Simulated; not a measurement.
# SeBi2O2, r2SCAN: a self-consistent calculation at fixed positions

Program: an electronic-structure code (development build), plane waves with its own PAW datasets. The cell matches entry 1541953 of the Crystallography Open Database, at 1.012 times its volume per atom.

## Input

Lengths are in Å, energies in eV and positions fractional. Keys for the starting density, mixing and convergence are left out.

```yaml
crystal:
  lattice:
    - [0.0, 3.906853, 0.0]
    - [3.906853, 0.0, 0.0]
    - [1.953426, 1.953426, -6.131379]
  atoms:
    - { symbol: Se, position: [0.0, 0.0, 0.0] }
    - { symbol: Bi, position: [0.353, 0.353, 0.294] }
    - { symbol: Bi, position: [0.647, 0.647, 0.706] }
    - { symbol: O, position: [0.5, 0.0, 0.0] }
    - { symbol: O, position: [0.0, 0.5, 0.0] }
kpoints:
  mp_grid: { grid: [5, 5, 3], shift: [0.0, 0.0, 0.5] }
magnetization:
  spin_polarized: false
scf:
  occupations: { method: fermi_dirac }
  lower_state_search: "off"
hamiltonian:
  pseudopotentials: { kind: paw }
  xc: r2scan
basis:
  ecutwfc: 500
```

## Result

- Free energy: -31431.2012 eV per cell, -6286.2402 eV per atom (its zero depends on the PAW datasets)
- Energy extrapolated to zero smearing: -31431.1691 eV per cell
- Valence electrons: 58
- k-points at the start of the run: 24
- Spin: not polarised

Electrons near each atom are the smooth valence density's integral over a sphere (radii in Å: Se 1.40, Bi 1.40, O 0.95). The spheres may overlap, only waves up to 11 Å⁻¹ are summed, and the values aren't ionic charges.

| Atom | Electrons |
|---|---|
| Se 1 | 15.66 |
| Bi 2 | 12.60 |
| Bi 3 | 12.60 |
| O 4 | 5.74 |
| O 5 | 5.74 |

Long-wave Fourier components of the smooth valence density, as its integral over the cell times exp(-iG·r), in electrons:

| h k l | d, Å | Re | Im |
|---|---|---|---|
| 0 0 1 | 6.131 | 18.5 | 0.00 |
| 0 1 0 | 3.723 | 0.69 | 0.00 |
| 0 1 1 | 3.723 | 0.69 | 0.00 |
| 1 0 0 | 3.723 | 0.69 | 0.00 |
| 1 0 1 | 3.723 | 0.69 | 0.00 |
| 0 0 2 | 3.066 | 6.10 | 0.00 |
| 0 1 2 | 2.824 | 23.9 | 0.00 |
| 0 1 -1 | 2.824 | 23.9 | 0.00 |
| 1 0 2 | 2.824 | 23.9 | 0.00 |
| 1 0 -1 | 2.824 | 23.9 | 0.00 |
| 1 1 1 | 2.763 | 16.1 | 0.00 |
| 1 -1 0 | 2.763 | 16.1 | 0.00 |
| 1 1 0 | 2.519 | -1.62 | 0.00 |
| 1 1 2 | 2.519 | -1.63 | 0.00 |

This state isn't known to be the ground state.
